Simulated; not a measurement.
# TbS2Rb, r2SCAN: a self-consistent calculation at fixed positions

Program: an electronic-structure code (development build), plane waves with its own PAW datasets. The cell matches entry 4030797 of the Crystallography Open Database, at 1.020 times its volume per atom.

## Input

Lengths are in Å, energies in eV and positions fractional. Keys for the starting density, mixing and convergence are left out.

```yaml
crystal:
  lattice:
    - [2.053164, 3.556181, 0.0]
    - [-2.053164, 3.556181, 0.0]
    - [-2.053164, 1.18539, 7.673873]
  atoms:
    - { symbol: Tb, position: [0.5, 0.0, 0.5] }
    - { symbol: S, position: [0.2315, 0.537, 0.6945] }
    - { symbol: S, position: [0.7685, 0.463, 0.3055] }
    - { symbol: Rb, position: [0.0, 0.0, 0.0] }
kpoints:
  mp_grid: { grid: [5, 5, 3], shift: [0.0, 0.5, 0.0] }
magnetization:
  spin_polarized: false
scf:
  occupations: { method: fermi_dirac }
  lower_state_search: standard
hamiltonian:
  pseudopotentials: { kind: paw }
  xc: r2scan
basis:
  ecutwfc: 500
```

## Result

- Free energy: -15049.2064 eV per cell, -3762.3016 eV per atom (its zero depends on the PAW datasets)
- Energy extrapolated to zero smearing: -15049.2028 eV per cell
- Valence electrons: 40
- k-points at the start of the run: 24
- Spin: not polarised

Electrons near each atom are the smooth valence density's integral over a sphere (radii in Å: Tb 1.40, S 1.32, Rb 1.40). The spheres may overlap, only waves up to 11 Å⁻¹ are summed, and the values aren't ionic charges.

| Atom | Electrons |
|---|---|
| Tb 1 | 16.67 |
| S 2 | 5.38 |
| S 3 | 5.38 |
| Rb 4 | 7.48 |

Long-wave Fourier components of the smooth valence density, as its integral over the cell times exp(-iG·r), in electrons:

| h k l | d, Å | Re | Im |
|---|---|---|---|
| 0 0 1 | 7.674 | -13.2 | 0.00 |
| 0 0 2 | 3.837 | 13.0 | 0.00 |
| 0 1 1 | 3.514 | -6.98 | 0.00 |
| 1 1 0 | 3.514 | -7.00 | 0.00 |
| 1 0 0 | 3.514 | -7.00 | 0.00 |
| 0 1 0 | 3.398 | 11.0 | 0.00 |
| 1 1 1 | 3.398 | 11.0 | 0.00 |
| 1 0 -1 | 3.398 | 11.0 | 0.00 |
| 0 1 2 | 3.025 | 20.7 | 0.00 |
| 1 1 -1 | 3.025 | 20.7 | 0.00 |
| 1 0 1 | 3.025 | 20.7 | 0.00 |
| 0 1 -1 | 2.814 | -4.53 | 0.00 |
| 1 0 -2 | 2.814 | -4.54 | 0.00 |
| 1 1 2 | 2.814 | -4.54 | 0.00 |

This state isn't known to be the ground state.
